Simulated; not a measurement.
# NdBi2O4Cl, a composed functional: a self-consistent calculation at fixed positions

Program: an electronic-structure code (development build), plane waves with its own PAW datasets. The cell is a slab in vacuum. It was generated, and needn't be a real material.

## Input

Lengths are in Å, energies in eV and positions fractional. Keys for the starting density, mixing and convergence are left out.

```yaml
crystal:
  lattice:
    - [4.04864, 0.0, 0.0]
    - [-0.3097, 8.870598, 0.0]
    - [0.0, 0.0, 19.1919776]
  atoms:
    - { symbol: Nd, position: [0.118468, 0.987482, 0.4632702] }
    - { symbol: Bi, position: [0.496, 0.734622, 0.54447885] }
    - { symbol: Bi, position: [0.457389, 0.284063, 0.54890805] }
    - { symbol: O, position: [0.992897, 0.828106, 0.55710661] }
    - { symbol: O, position: [0.500729, 0.836672, 0.46162306] }
    - { symbol: O, position: [0.994278, 0.15878, 0.54464546] }
    - { symbol: O, position: [0.490504, 0.14057, 0.4518285] }
    - { symbol: Cl, position: [0.965069, 0.473891, 0.44289339] }
kpoints:
  mp_grid: { grid: [5, 2, 1], shift: [0.0, 0.0, 0.0] }
magnetization:
  spin_polarized: true
scf:
  occupations: { method: fermi_dirac }
hamiltonian:
  pseudopotentials: { kind: paw }
  xc:
    exchange: { pbe: { weight: 1.0, kappa: 0.466, mu: 0.1032 } }
    correlation: pbesol
efield:
  axis: 3
  dipole_correction: true
basis:
  ecutwfc: 420
```

## Result

- Free energy: -34895.1371 eV per cell, -4361.8921 eV per atom (its zero depends on the PAW datasets)
- Energy extrapolated to zero smearing: -34895.0255 eV per cell
- Valence electrons: 75
- k-points at the start of the run: 6
- Spin: collinear
- Total spin moment of the cell: about 2.8 μB

Electrons near each atom are the smooth valence density's integral over a sphere (radii in Å: Nd 1.40, Bi 1.40, O 0.95, Cl 1.28). The spheres may overlap, only waves up to 11 Å⁻¹ are summed, and the values aren't ionic charges. The spin moments are the program's own, from other spheres that don't overlap.

| Atom | Electrons | Spin moment, μB |
|---|---|---|
| Nd 1 | 11.96 | 2.56 |
| Bi 2 | 13.18 | 0.00 |
| Bi 3 | 12.64 | 0.01 |
| O 4 | 5.63 | -0.02 |
| O 5 | 5.83 | -0.02 |
| O 6 | 5.58 | -0.02 |
| O 7 | 5.62 | -0.07 |
| Cl 8 | 6.05 | 0.01 |

Long-wave Fourier components of the smooth valence density, as its integral over the cell times exp(-iG·r), in electrons:

| h k l | d, Å | Re | Im |
|---|---|---|---|
| 0 0 1 | 19.192 | -70.7 | 3.41 |
| 0 0 2 | 9.596 | 58.9 | -6.12 |
| 0 1 0 | 8.871 | 14.4 | 0.87 |
| 0 1 1 | 8.052 | -14.6 | -2.45 |
| 0 1 -1 | 8.052 | -13.4 | 0.61 |
| 0 1 2 | 6.514 | 13.7 | 4.10 |
| 0 1 -2 | 6.514 | 11.8 | -2.02 |
| 0 0 3 | 6.397 | -42.1 | 7.68 |
| 0 1 3 | 5.189 | -11.7 | -5.70 |
| 0 1 -3 | 5.189 | -9.70 | 3.35 |
| 0 0 4 | 4.798 | 23.5 | -7.93 |
| 0 2 0 | 4.435 | -14.6 | 4.48 |
| 0 2 1 | 4.321 | 13.3 | -14.3 |
| 0 2 -1 | 4.321 | 14.3 | 6.01 |

This state isn't known to be the ground state. An open f shell has many self-consistent states, and a run often ends in a higher one.
